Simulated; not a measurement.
# SmO6Y2Re, RPBE: a self-consistent calculation at fixed positions

Program: an electronic-structure code (development build), plane waves with its own PAW datasets. The cell is a known structure type with other elements put in, at an estimated volume. It was generated, and needn't be a real material.

## Input

Lengths are in Å, energies in eV and positions fractional. Keys for the starting density, mixing and convergence are left out.

```yaml
crystal:
  lattice:
    - [0.0, 4.019131, 4.019131]
    - [4.019131, 0.0, 4.019131]
    - [4.019131, 4.019131, 0.0]
  atoms:
    - { symbol: Sm, position: [0.5, 0.5, 0.5] }
    - { symbol: O, position: [0.75, 0.25, 0.25] }
    - { symbol: O, position: [0.25, 0.75, 0.25] }
    - { symbol: O, position: [0.25, 0.75, 0.75] }
    - { symbol: O, position: [0.75, 0.25, 0.75] }
    - { symbol: O, position: [0.25, 0.25, 0.75] }
    - { symbol: O, position: [0.75, 0.75, 0.25] }
    - { symbol: "Y", position: [0.25, 0.25, 0.25] }
    - { symbol: "Y", position: [0.75, 0.75, 0.75] }
    - { symbol: Re, position: [0.0, 0.0, 0.0] }
kpoints:
  mp_grid: { grid: [4, 4, 4], shift: [0.0, 0.0, 0.0] }
magnetization:
  spin_polarized: false
scf:
  occupations: { method: fermi_dirac, width: 0.0477 }
  lower_state_search: "off"
hamiltonian:
  pseudopotentials: { kind: paw }
  xc: rpbe
basis:
  ecutwfc: 420
```

## Result

- Free energy: -30262.2465 eV per cell, -3026.2246 eV per atom (its zero depends on the PAW datasets)
- Energy extrapolated to zero smearing: -30262.1624 eV per cell
- Valence electrons: 89
- k-points at the start of the run: 8
- Spin: not polarised

Electrons near each atom are the smooth valence density's integral over a sphere (radii in Å: Sm 1.40, O 0.95, Y 1.40, Re 1.40). The spheres may overlap, only waves up to 11 Å⁻¹ are summed, and the values aren't ionic charges.

| Atom | Electrons |
|---|---|
| Sm 1 | 15.13 |
| O 2 | 5.76 |
| O 3 | 5.76 |
| O 4 | 5.76 |
| O 5 | 5.76 |
| O 6 | 5.76 |
| O 7 | 5.76 |
| Y 8 | 8.64 |
| Y 9 | 8.64 |
| Re 10 | 14.36 |

Long-wave Fourier components of the smooth valence density, as its integral over the cell times exp(-iG·r), in electrons:

| h k l | d, Å | Re | Im |
|---|---|---|---|
| 0 0 1 | 4.641 | -0.72 | 0.00 |
| 0 1 0 | 4.641 | -0.72 | 0.00 |
| 1 0 0 | 4.641 | -0.72 | 0.00 |
| 1 1 1 | 4.641 | -0.72 | 0.00 |
| 0 1 1 | 4.019 | 18.3 | 0.00 |
| 1 0 1 | 4.019 | 18.3 | 0.00 |
| 1 1 0 | 4.019 | 18.3 | 0.00 |
| 1 2 1 | 2.842 | 17.1 | 0.00 |
| 2 1 1 | 2.842 | 17.1 | 0.00 |
| 0 1 -1 | 2.842 | 17.1 | 0.00 |
| 1 0 -1 | 2.842 | 17.1 | 0.00 |
| 1 1 2 | 2.842 | 17.1 | 0.00 |
| 1 -1 0 | 2.842 | 17.1 | 0.00 |
| 0 1 2 | 2.424 | -0.46 | 0.00 |

This state isn't known to be the ground state.
